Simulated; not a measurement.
# Bi2Ba2S8B2, PBE: a self-consistent calculation at fixed positions

Program: an electronic-structure code (development build), plane waves with its own PAW datasets. The cell is a slab in vacuum. It was generated, and needn't be a real material.

## Input

Lengths are in Å, energies in eV and positions fractional. Keys for the starting density, mixing and convergence are left out.

```yaml
crystal:
  lattice:
    - [7.552916, 0.0, 0.0]
    - [1.176255, -8.198739, 0.0]
    - [0.0, 0.0, 21.75836075]
  atoms:
    - { symbol: Bi, position: [0.321022, 0.675023, 0.55747184] }
    - { symbol: Bi, position: [0.811053, 0.818524, 0.58079028] }
    - { symbol: Ba, position: [0.696546, 0.617747, 0.39065443] }
    - { symbol: Ba, position: [0.34538, 0.22804, 0.48665978] }
    - { symbol: S, position: [0.599829, 0.48162, 0.5302288] }
    - { symbol: S, position: [0.530619, 0.004325, 0.60934557] }
    - { symbol: S, position: [0.333461, 0.859761, 0.43016034] }
    - { symbol: S, position: [0.703284, 0.970654, 0.44582805] }
    - { symbol: S, position: [0.137665, 0.436797, 0.59282968] }
    - { symbol: S, position: [0.949116, 0.225672, 0.41480534] }
    - { symbol: S, position: [0.989614, 0.062434, 0.53963371] }
    - { symbol: S, position: [0.099668, 0.589945, 0.46550533] }
    - { symbol: B, position: [0.168685, 0.736133, 0.41131054] }
    - { symbol: B, position: [0.881037, 0.095689, 0.46292367] }
kpoints:
  mp_grid: { grid: [3, 3, 1], shift: [0.0, 0.5, 0.0] }
magnetization:
  spin_polarized: false
scf:
  occupations: { method: fermi_dirac }
  lower_state_search: "off"
hamiltonian:
  pseudopotentials: { kind: paw }
  xc: pbe
efield:
  axis: 3
  dipole_correction: true
basis:
  ecutwfc: 420
```

## Result

- Free energy: -44226.6742 eV per cell, -3159.0482 eV per atom (its zero depends on the PAW datasets)
- Energy extrapolated to zero smearing: -44226.6482 eV per cell
- Valence electrons: 104
- k-points at the start of the run: 5
- Spin: not polarised

Electrons near each atom are the smooth valence density's integral over a sphere (radii in Å: Bi 1.40, Ba 1.40, S 1.32, B 1.15). The spheres may overlap, only waves up to 11 Å⁻¹ are summed, and the values aren't ionic charges.

| Atom | Electrons |
|---|---|
| Bi 1 | 12.67 |
| Bi 2 | 12.62 |
| Ba 3 | 7.29 |
| Ba 4 | 7.32 |
| S 5 | 5.20 |
| S 6 | 5.13 |
| S 7 | 5.45 |
| S 8 | 5.42 |
| S 9 | 5.09 |
| S 10 | 5.63 |
| S 11 | 5.38 |
| S 12 | 5.40 |
| B 13 | 2.93 |
| B 14 | 3.51 |

Long-wave Fourier components of the smooth valence density, as the integral over the cell of the density times exp(-iG·r), in electrons:

| h k l | d, Å | Re | Im |
|---|---|---|---|
| 0 0 1 | 21.758 | -92.2 | 4.15 |
| 0 0 2 | 10.879 | 62.0 | -7.55 |
| 0 1 0 | 8.199 | 1.89 | 20.0 |
| 0 1 1 | 7.672 | -5.94 | -15.0 |
| 0 1 -1 | 7.672 | 2.64 | -18.6 |
| 1 0 0 | 7.476 | -0.23 | 0.20 |
| 0 0 3 | 7.253 | -25.5 | 9.47 |
| 1 0 1 | 7.071 | 2.47 | -0.23 |
| 1 0 -1 | 7.071 | -2.32 | 3.17 |
| 0 1 2 | 6.548 | 9.33 | 6.93 |
| 0 1 -2 | 6.548 | -7.40 | 9.80 |
| 1 0 2 | 6.162 | -3.27 | -2.75 |
| 1 0 -2 | 6.162 | 3.45 | -8.09 |
| 1 1 0 | 5.962 | -1.42 | 6.69 |

This state isn't known to be the ground state.
